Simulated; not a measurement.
# YbTi2Sb2, BLYP: a self-consistent calculation at fixed positions

Program: an electronic-structure code (development build), plane waves with its own PAW datasets. The cell is a known structure type with other elements put in, at an estimated volume. It was generated, and needn't be a real material.

## Input

Lengths are in Å, energies in eV and positions fractional. Keys for the starting density, mixing and convergence are left out.

```yaml
crystal:
  lattice:
    - [4.57073257, 0.0, 0.0]
    - [-2.28536579, 3.95837315, 0.0]
    - [0.0, 0.0, 7.51916783]
  atoms:
    - { symbol: Yb, position: [0.0, 0.0, 0.0] }
    - { symbol: Ti, position: [0.3333, 0.6667, 0.62] }
    - { symbol: Ti, position: [0.6667, 0.3333, 0.38] }
    - { symbol: Sb, position: [0.3333, 0.6667, 0.26] }
    - { symbol: Sb, position: [0.6667, 0.3333, 0.74] }
kpoints:
  mp_grid: { grid: [5, 5, 3], shift: [0.0, 0.0, 0.0] }
magnetization:
  spin_polarized: false
scf:
  occupations: { method: fermi_dirac }
  lower_state_search: "off"
hamiltonian:
  pseudopotentials: { kind: paw }
  xc: blyp
basis:
  ecutwfc: 420
```

## Result

- Free energy: -31834.9509 eV per cell, -6366.9902 eV per atom (its zero depends on the PAW datasets)
- Energy extrapolated to zero smearing: -31834.8046 eV per cell
- Valence electrons: 78
- k-points at the start of the run: 24
- Spin: not polarised

Electrons near each atom are the smooth valence density's integral over a sphere (radii in Å: Yb 1.40, Ti 1.40, Sb 1.40). The spheres may overlap, only waves up to 11 Å⁻¹ are summed, and the values aren't ionic charges.

| Atom | Electrons |
|---|---|
| Yb 1 | 21.97 |
| Ti 2 | 10.80 |
| Ti 3 | 10.80 |
| Sb 4 | 13.39 |
| Sb 5 | 13.39 |

Long-wave Fourier components of the smooth valence density, as its integral over the cell times exp(-iG·r), in electrons:

| h k l | d, Å | Re | Im |
|---|---|---|---|
| 0 0 1 | 7.519 | 4.56 | 0.00 |
| 0 1 0 | 3.958 | -0.86 | 0.00 |
| 1 0 0 | 3.958 | -0.86 | 0.00 |
| 1 -1 0 | 3.958 | -0.88 | 0.00 |
| 0 0 2 | 3.760 | -1.34 | 0.00 |
| 0 1 1 | 3.503 | 32.2 | 0.00 |
| 0 1 -1 | 3.503 | 16.7 | 0.00 |
| 1 0 1 | 3.503 | 16.7 | 0.00 |
| 1 0 -1 | 3.503 | 32.2 | 0.00 |
| 1 -1 1 | 3.503 | 32.2 | 0.00 |
| 1 -1 -1 | 3.503 | 16.7 | 0.00 |
| 0 1 2 | 2.726 | 33.0 | 0.00 |
| 0 1 -2 | 2.726 | 13.3 | 0.00 |
| 1 0 2 | 2.726 | 13.3 | 0.00 |

This state isn't known to be the ground state.
